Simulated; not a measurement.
# Si2Rh4Gd2, PBE: a self-consistent calculation at fixed positions

Program: an electronic-structure code (development build), plane waves with its own PAW datasets. The cell is a known structure type with other elements put in, then strained and with its atoms displaced. It was generated, and needn't be a real material.

## Input

Lengths are in Å, energies in eV and positions fractional. Keys for the starting density, mixing and convergence are left out.

```yaml
crystal:
  lattice:
    - [4.019709, -0.045776, 0.004581]
    - [2.110269, -9.075219, -0.020956]
    - [-0.004611, -0.010666, -4.104231]
  atoms:
    - { symbol: Si, position: [0.345949, 0.350016, 0.739908] }
    - { symbol: Si, position: [0.677156, 0.642631, 0.246598] }
    - { symbol: Rh, position: [0.757956, 0.491331, 0.763922], spin: 1.0 }
    - { symbol: Rh, position: [0.245721, 0.496716, 0.284341], spin: -1.0 }
    - { symbol: Gd, position: [0.107051, 0.809234, 0.768296], spin: 7.0 }
    - { symbol: Gd, position: [0.895356, 0.196766, 0.239624], spin: -7.0 }
    - { symbol: Rh, position: [0.435468, 0.102693, 0.762339], spin: 1.0 }
    - { symbol: Rh, position: [0.52197, 0.899892, 0.227121], spin: -1.0 }
kpoints:
  mp_grid: { grid: [5, 2, 5], shift: [0.5, 0.5, 0.5] }
magnetization:
  spin_polarized: true
scf:
  occupations: { method: fermi_dirac, width: 0.0204 }
hamiltonian:
  pseudopotentials: { kind: paw }
  xc: pbe
basis:
  ecutwfc: 420
```

## Result

- Free energy: -45555.2965 eV per cell, -5694.4121 eV per atom (its zero depends on the PAW datasets)
- Energy extrapolated to zero smearing: -45555.2949 eV per cell
- Valence electrons: 112
- k-points at the start of the run: 25
- Spin: collinear
- Total spin moment of the cell: about 0.0 μB

Electrons near each atom are the smooth valence density's integral over a sphere (radii in Å: Si 1.40, Rh 1.40, Gd 1.40). The spheres may overlap, only waves up to 11 Å⁻¹ are summed, and the values aren't ionic charges. The spin moments are the program's own, from other spheres that don't overlap.

| Atom | Electrons | Spin moment, μB |
|---|---|---|
| Si 1 | 4.06 | 0.01 |
| Si 2 | 3.83 | -0.01 |
| Rh 3 | 16.48 | 0.00 |
| Rh 4 | 16.50 | 0.00 |
| Gd 5 | 15.68 | 6.90 |
| Gd 6 | 15.68 | -6.93 |
| Rh 7 | 16.41 | 0.01 |
| Rh 8 | 16.37 | -0.01 |

Long-wave Fourier components of the smooth valence density, as its integral over the cell times exp(-iG·r), in electrons:

| h k l | d, Å | Re | Im |
|---|---|---|---|
| 0 1 0 | 9.050 | 1.03 | -1.74 |
| 0 2 0 | 4.525 | 13.4 | 2.67 |
| 0 0 1 | 4.104 | 3.52 | 0.29 |
| 1 1 0 | 3.942 | -4.44 | -3.55 |
| 1 0 0 | 3.905 | -5.73 | -3.35 |
| 0 1 1 | 3.745 | -0.09 | 1.35 |
| 0 1 -1 | 3.731 | 9.41 | 0.95 |
| 1 2 0 | 3.380 | -14.1 | -1.36 |
| 1 -1 0 | 3.311 | -19.5 | -2.30 |
| 0 2 1 | 3.048 | 2.09 | 1.28 |
| 0 2 -1 | 3.032 | -6.29 | 0.70 |
| 0 3 0 | 3.017 | -45.0 | -1.06 |
| 1 1 -1 | 2.845 | -1.33 | -3.35 |
| 1 1 1 | 2.841 | 0.50 | -3.62 |

This state isn't known to be the ground state.
